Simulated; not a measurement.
# Y2H2Ag2, a composed functional: a self-consistent calculation at fixed positions

Program: an electronic-structure code (development build), plane waves with its own PAW datasets. The cell is a known structure type with other elements put in, at an estimated volume. It was generated, and needn't be a real material.

## Input

Lengths are in Å, energies in eV and positions fractional. Keys for the starting density, mixing and convergence are left out.

```yaml
crystal:
  lattice:
    - [3.906609, 0.0, 0.0]
    - [0.0, 3.906609, 0.0]
    - [0.0, 0.0, 6.694683]
  atoms:
    - { symbol: "Y", position: [0.0, 0.5, 0.155] }
    - { symbol: "Y", position: [0.5, 0.0, 0.845] }
    - { symbol: H, position: [0.0, 0.0, 0.0] }
    - { symbol: H, position: [0.5, 0.5, 0.0] }
    - { symbol: Ag, position: [0.0, 0.5, 0.68] }
    - { symbol: Ag, position: [0.5, 0.0, 0.32] }
kpoints:
  mp_grid: { grid: [5, 5, 3], shift: [0.0, 0.0, 0.5] }
magnetization:
  spin_polarized: false
scf:
  occupations: { method: fermi_dirac, width: 0.0111 }
  lower_state_search: "off"
hamiltonian:
  pseudopotentials: { kind: paw }
  xc: { exchange: { slater: 0.89, rpbe: 0.11 }, correlation: lda }
basis:
  ecutwfc: 420
```

## Result

- Free energy: -22517.4072 eV per cell, -3752.9012 eV per atom (its zero depends on the PAW datasets)
- Energy extrapolated to zero smearing: -22517.4049 eV per cell
- Valence electrons: 62
- k-points at the start of the run: 12
- Spin: not polarised

Electrons near each atom are the smooth valence density's integral over a sphere (radii in Å: Y 1.40, H 0.66, Ag 1.40). The spheres may overlap, only waves up to 11 Å⁻¹ are summed, and the values aren't ionic charges.

| Atom | Electrons |
|---|---|
| Y 1 | 8.96 |
| Y 2 | 8.96 |
| H 3 | 0.68 |
| H 4 | 0.68 |
| Ag 5 | 18.09 |
| Ag 6 | 18.09 |

Long-wave Fourier components of the smooth valence density, as its integral over the cell times exp(-iG·r), in electrons:

| h k l | d, Å | Re | Im |
|---|---|---|---|
| 0 0 1 | 6.695 | -2.62 | 0.00 |
| 0 1 1 | 3.374 | 0.00 | -15.0 |
| 0 1 -1 | 3.374 | 0.00 | 15.0 |
| 1 0 1 | 3.374 | 0.00 | 15.0 |
| 1 0 -1 | 3.374 | 0.00 | -15.0 |
| 0 0 2 | 3.347 | -20.1 | 0.00 |
| 1 1 0 | 2.762 | -31.7 | 0.00 |
| 1 -1 0 | 2.762 | -31.7 | 0.00 |
| 1 1 1 | 2.554 | 5.68 | 0.00 |
| 1 1 -1 | 2.554 | 5.68 | 0.00 |
| 1 -1 1 | 2.554 | 5.68 | 0.00 |
| 1 -1 -1 | 2.554 | 5.68 | 0.00 |
| 0 1 2 | 2.542 | 0.00 | 24.7 |
| 0 1 -2 | 2.542 | 0.00 | -24.7 |

This state isn't known to be the ground state.
